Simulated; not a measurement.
# KRh2P2, revPBE: a self-consistent calculation at fixed positions

Program: an electronic-structure code (development build), plane waves with its own PAW datasets. The cell is strained, with displaced atoms. It was generated, and needn't be a real material.

## Input

Lengths are in Å, energies in eV and positions fractional. Keys for the starting density, mixing and convergence are left out.

```yaml
crystal:
  lattice:
    - [-0.02472, 3.855717, 0.002078]
    - [3.856107, -0.02472, 0.007331]
    - [1.903438, 1.912024, -6.330639]
  atoms:
    - { symbol: K, position: [0.978834, 0.116037, 0.998176] }
    - { symbol: Rh, position: [0.743918, 0.18717, 0.490906] }
    - { symbol: Rh, position: [0.285298, 0.678388, 0.500527] }
    - { symbol: P, position: [0.301291, 0.289578, 0.34092] }
    - { symbol: P, position: [0.579723, 0.635523, 0.720931] }
kpoints:
  mp_grid: { grid: [5, 5, 3], shift: [0.5, 0.5, 0.5] }
magnetization:
  spin_polarized: false
scf:
  occupations: { method: fermi_dirac }
  lower_state_search: "off"
hamiltonian:
  pseudopotentials: { kind: paw }
  xc: revpbe
basis:
  ecutwfc: 420
```

## Result

- Free energy: -15874.9110 eV per cell, -3174.9822 eV per atom (its zero depends on the PAW datasets)
- Energy extrapolated to zero smearing: -15874.8770 eV per cell
- Valence electrons: 53
- k-points at the start of the run: 38
- Spin: not polarised

Electrons near each atom are the smooth valence density's integral over a sphere (radii in Å: K 1.40, Rh 1.40, P 1.39). The spheres may overlap, only waves up to 11 Å⁻¹ are summed, and the values aren't ionic charges.

| Atom | Electrons |
|---|---|
| K 1 | 7.91 |
| Rh 2 | 16.96 |
| Rh 3 | 17.02 |
| P 4 | 5.88 |
| P 5 | 5.09 |

Long-wave Fourier components of the smooth valence density, as its integral over the cell times exp(-iG·r), in electrons:

| h k l | d, Å | Re | Im |
|---|---|---|---|
| 0 0 1 | 6.335 | -25.6 | -0.15 |
| 0 1 0 | 3.693 | 1.45 | -4.85 |
| 1 0 0 | 3.690 | -0.42 | -0.11 |
| 1 0 1 | 3.687 | 7.40 | 0.18 |
| 0 1 1 | 3.685 | 1.06 | -4.12 |
| 0 0 2 | 3.168 | 24.7 | 2.46 |
| 0 1 -1 | 2.853 | 7.45 | -1.48 |
| 1 0 -1 | 2.849 | 9.26 | 1.92 |
| 1 0 2 | 2.846 | 3.89 | 0.83 |
| 0 1 2 | 2.842 | 7.11 | -3.25 |
| 1 -1 0 | 2.744 | -11.1 | 13.6 |
| 1 1 1 | 2.709 | -11.8 | -8.18 |
| 1 -1 1 | 2.520 | 17.2 | -5.14 |
| 1 -1 -1 | 2.516 | 17.8 | -6.22 |

This state isn't known to be the ground state.
